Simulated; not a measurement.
# Mg6Te8, PBE: a self-consistent calculation at fixed positions

Program: an electronic-structure code (development build), plane waves with its own PAW datasets. The cell is a slab in vacuum. It was generated, and needn't be a real material.

## Input

Lengths are in Å, energies in eV and positions fractional. Keys for the starting density, mixing and convergence are left out.

```yaml
crystal:
  lattice:
    - [7.2577, 0.0, 0.0]
    - [-0.345897, -7.095306, 0.0]
    - [0.0, 0.0, 23.43342783]
  atoms:
    - { symbol: Mg, position: [0.976255, 0.046927, 0.53548861] }
    - { symbol: Mg, position: [0.083306, 0.240096, 0.43729414] }
    - { symbol: Mg, position: [0.26289, 0.945152, 0.48337782] }
    - { symbol: Mg, position: [0.05758, 0.92031, 0.36518154] }
    - { symbol: Mg, position: [0.910303, 0.730433, 0.47126978] }
    - { symbol: Mg, position: [0.725235, 0.019909, 0.42090775] }
    - { symbol: Te, position: [0.277284, 0.239629, 0.55276263] }
    - { symbol: Te, position: [0.711467, 0.683778, 0.36272969] }
    - { symbol: Te, position: [0.87056, 0.171785, 0.63727031] }
    - { symbol: Te, position: [0.24556, 0.611385, 0.41414252] }
    - { symbol: Te, position: [0.613177, 0.849319, 0.5243092] }
    - { symbol: Te, position: [0.115598, 0.707409, 0.57336586] }
    - { symbol: Te, position: [0.750787, 0.349439, 0.4948477] }
    - { symbol: Te, position: [0.399044, 0.106764, 0.37627125] }
kpoints:
  mp_grid: { grid: [3, 3, 1], shift: [0.0, 0.0, 0.0] }
magnetization:
  spin_polarized: false
scf:
  occupations: { method: fermi_dirac }
  lower_state_search: "off"
hamiltonian:
  pseudopotentials: { kind: paw }
  xc: pbe
efield:
  axis: 3
  dipole_correction: true
basis:
  ecutwfc: 420
```

## Result

- Free energy: -67382.7867 eV per cell, -4813.0562 eV per atom (its zero depends on the PAW datasets)
- Energy extrapolated to zero smearing: -67382.5677 eV per cell
- Valence electrons: 188
- k-points at the start of the run: 5
- Spin: not polarised

Electrons near each atom are the smooth valence density's integral over a sphere (radii in Å: Mg 1.40, Te 1.40). The spheres may overlap, only waves up to 11 Å⁻¹ are summed, and the values aren't ionic charges.

| Atom | Electrons |
|---|---|
| Mg 1 | 9.34 |
| Mg 2 | 9.02 |
| Mg 3 | 9.21 |
| Mg 4 | 8.93 |
| Mg 5 | 9.15 |
| Mg 6 | 9.11 |
| Te 7 | 14.09 |
| Te 8 | 14.05 |
| Te 9 | 13.93 |
| Te 10 | 14.09 |
| Te 11 | 14.14 |
| Te 12 | 14.04 |
| Te 13 | 14.05 |
| Te 14 | 14.17 |

Long-wave Fourier components of the smooth valence density, as its integral over the cell times exp(-iG·r), in electrons:

| h k l | d, Å | Re | Im |
|---|---|---|---|
| 0 0 1 | 23.433 | -160 | -21.7 |
| 0 0 2 | 11.717 | 92.2 | 29.3 |
| 0 0 3 | 7.811 | -23.4 | -18.5 |
| 1 0 0 | 7.249 | 23.7 | -0.09 |
| 0 1 0 | 7.095 | 32.1 | 4.14 |
| 1 0 1 | 6.925 | -23.2 | 14.5 |
| 1 0 -1 | 6.925 | -17.2 | -10.1 |
| 0 1 1 | 6.791 | -10.2 | -5.37 |
| 0 1 -1 | 6.791 | -42.2 | -1.86 |
| 1 0 2 | 6.165 | 14.5 | -21.1 |
| 1 0 -2 | 6.165 | 8.80 | 10.8 |
| 0 1 2 | 6.069 | -6.94 | 4.30 |
| 0 1 -2 | 6.069 | 31.8 | 0.09 |
| 0 0 4 | 5.858 | -14.7 | -3.23 |

This state isn't known to be the ground state.
